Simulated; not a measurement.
# Fe2As4, PBE: a self-consistent calculation at fixed positions

Program: an electronic-structure code (development build), plane waves with its own PAW datasets. The cell is strained, with displaced atoms. It was generated, and needn't be a real material.

## Input

Lengths are in Å, energies in eV and positions fractional. Keys for the starting density, mixing and convergence are left out.

```yaml
crystal:
  lattice:
    - [5.306293, 0.035011, 0.09246]
    - [0.039532, 6.190369, 0.09321]
    - [0.050269, 0.044881, 2.945844]
  atoms:
    - { symbol: Fe, position: [0.039971, 0.981458, 0.105195] }
    - { symbol: Fe, position: [0.459658, 0.483244, 0.422806] }
    - { symbol: As, position: [0.14411, 0.324915, 0.104648] }
    - { symbol: As, position: [0.846904, 0.591864, 0.0111] }
    - { symbol: As, position: [0.689018, 0.101298, 0.460675] }
    - { symbol: As, position: [0.307545, 0.764252, 0.514146] }
kpoints:
  mp_grid: { grid: [4, 3, 6], shift: [0.5, 0.5, 0.0] }
magnetization:
  spin_polarized: false
scf:
  occupations: { method: fermi_dirac, width: 0.1284 }
  lower_state_search: "off"
hamiltonian:
  pseudopotentials: { kind: paw }
  xc: pbe
basis:
  ecutwfc: 420
```

## Result

- Free energy: -28383.8880 eV per cell, -4730.6480 eV per atom (its zero depends on the PAW datasets)
- Energy extrapolated to zero smearing: -28383.7916 eV per cell
- Valence electrons: 92
- k-points at the start of the run: 36
- Spin: not polarised

Electrons near each atom are the smooth valence density's integral over a sphere (radii in Å: Fe 1.40, As 1.40). The spheres may overlap, only waves up to 11 Å⁻¹ are summed, and the values aren't ionic charges.

| Atom | Electrons |
|---|---|
| Fe 1 | 16.17 |
| Fe 2 | 16.57 |
| As 3 | 14.51 |
| As 4 | 14.15 |
| As 5 | 14.01 |
| As 6 | 14.72 |

Long-wave Fourier components of the smooth valence density, as its integral over the cell times exp(-iG·r), in electrons:

| h k l | d, Å | Re | Im |
|---|---|---|---|
| 0 1 0 | 6.188 | -5.33 | 0.92 |
| 1 0 0 | 5.304 | 5.92 | -6.80 |
| 1 1 0 | 4.051 | 16.5 | 2.43 |
| 1 -1 0 | 4.003 | 8.59 | 5.46 |
| 0 2 0 | 3.094 | 13.9 | -3.98 |
| 0 0 1 | 2.943 | -2.86 | -20.7 |
| 0 1 1 | 2.689 | -7.93 | -3.63 |
| 1 2 0 | 2.687 | 24.6 | 15.9 |
| 1 -2 0 | 2.658 | -22.6 | 10.3 |
| 2 0 0 | 2.652 | -0.34 | -0.46 |
| 0 1 -1 | 2.628 | 5.23 | -3.20 |
| 1 0 1 | 2.612 | 29.3 | -2.40 |
| 1 0 -1 | 2.537 | 36.3 | 7.02 |
| 2 1 0 | 2.448 | -22.2 | -19.4 |

This state isn't known to be the ground state.
